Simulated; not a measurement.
# Be4Sr2O4, PBEsol: a self-consistent calculation at fixed positions

Program: an electronic-structure code (development build), plane waves with its own PAW datasets. The cell is a known structure type with other elements put in, then strained and with its atoms displaced. It was generated, and needn't be a real material.

## Input

Lengths are in Å, energies in eV and positions fractional. Keys for the starting density, mixing and convergence are left out.

```yaml
crystal:
  lattice:
    - [-2.67196, 2.702001, 3.782575]
    - [2.741114, -2.765394, 3.881245]
    - [2.888226, 2.981659, -3.829766]
  atoms:
    - { symbol: Be, position: [0.875627, 0.371569, 0.247414] }
    - { symbol: Be, position: [0.376308, 0.128649, 0.502238] }
    - { symbol: Be, position: [0.124478, 0.622843, 0.754317] }
    - { symbol: Be, position: [0.617067, 0.86486, 0.49198] }
    - { symbol: Sr, position: [0.254757, 0.249106, 0.005471] }
    - { symbol: Sr, position: [0.74978, 0.748888, 0.005891] }
    - { symbol: O, position: [0.333279, 0.837516, 0.161789] }
    - { symbol: O, position: [0.830796, 0.663077, 0.493899] }
    - { symbol: O, position: [0.668999, 0.17419, 0.833033] }
    - { symbol: O, position: [0.173723, 0.342307, 0.505223] }
kpoints:
  mp_grid: { grid: [4, 4, 4], shift: [0.0, 0.5, 0.5] }
magnetization:
  spin_polarized: false
scf:
  occupations: { method: fermi_dirac }
  lower_state_search: "off"
hamiltonian:
  pseudopotentials: { kind: paw }
  xc: pbesol
basis:
  ecutwfc: 420
```

## Result

- Free energy: -9594.0517 eV per cell, -959.4052 eV per atom (its zero depends on the PAW datasets)
- Energy extrapolated to zero smearing: -9594.0013 eV per cell
- Valence electrons: 52
- k-points at the start of the run: 32
- Spin: not polarised

Electrons near each atom are the smooth valence density's integral over a sphere (radii in Å: Be 1.31, Sr 1.40, O 0.95). The spheres may overlap, only waves up to 11 Å⁻¹ are summed, and the values aren't ionic charges.

| Atom | Electrons |
|---|---|
| Be 1 | 3.49 |
| Be 2 | 3.67 |
| Be 3 | 3.52 |
| Be 4 | 3.56 |
| Sr 5 | 8.18 |
| Sr 6 | 8.18 |
| O 7 | 5.74 |
| O 8 | 5.78 |
| O 9 | 5.72 |
| O 10 | 5.79 |

Long-wave Fourier components of the smooth valence density, as its integral over the cell times exp(-iG·r), in electrons:

| h k l | d, Å | Re | Im |
|---|---|---|---|
| 0 1 -1 | 4.597 | 0.03 | 0.19 |
| 0 1 0 | 4.572 | -0.54 | -0.10 |
| 1 0 0 | 4.520 | -0.47 | -0.06 |
| 1 0 -1 | 4.489 | -0.31 | -0.03 |
| 0 0 1 | 4.152 | 5.52 | -0.43 |
| 1 -1 0 | 3.846 | 4.77 | -0.50 |
| 1 1 -1 | 3.831 | 11.1 | -1.15 |
| 1 -1 1 | 2.835 | -0.23 | -0.71 |
| 1 1 0 | 2.817 | -13.5 | 0.08 |
| 1 1 -2 | 2.814 | -13.5 | -0.60 |
| 1 -1 -1 | 2.808 | 0.14 | 0.06 |
| 0 2 -1 | 2.749 | -13.3 | 0.15 |
| 2 0 -1 | 2.681 | -12.5 | 0.01 |
| 0 1 -2 | 2.478 | -10.6 | 0.66 |

This state isn't known to be the ground state.
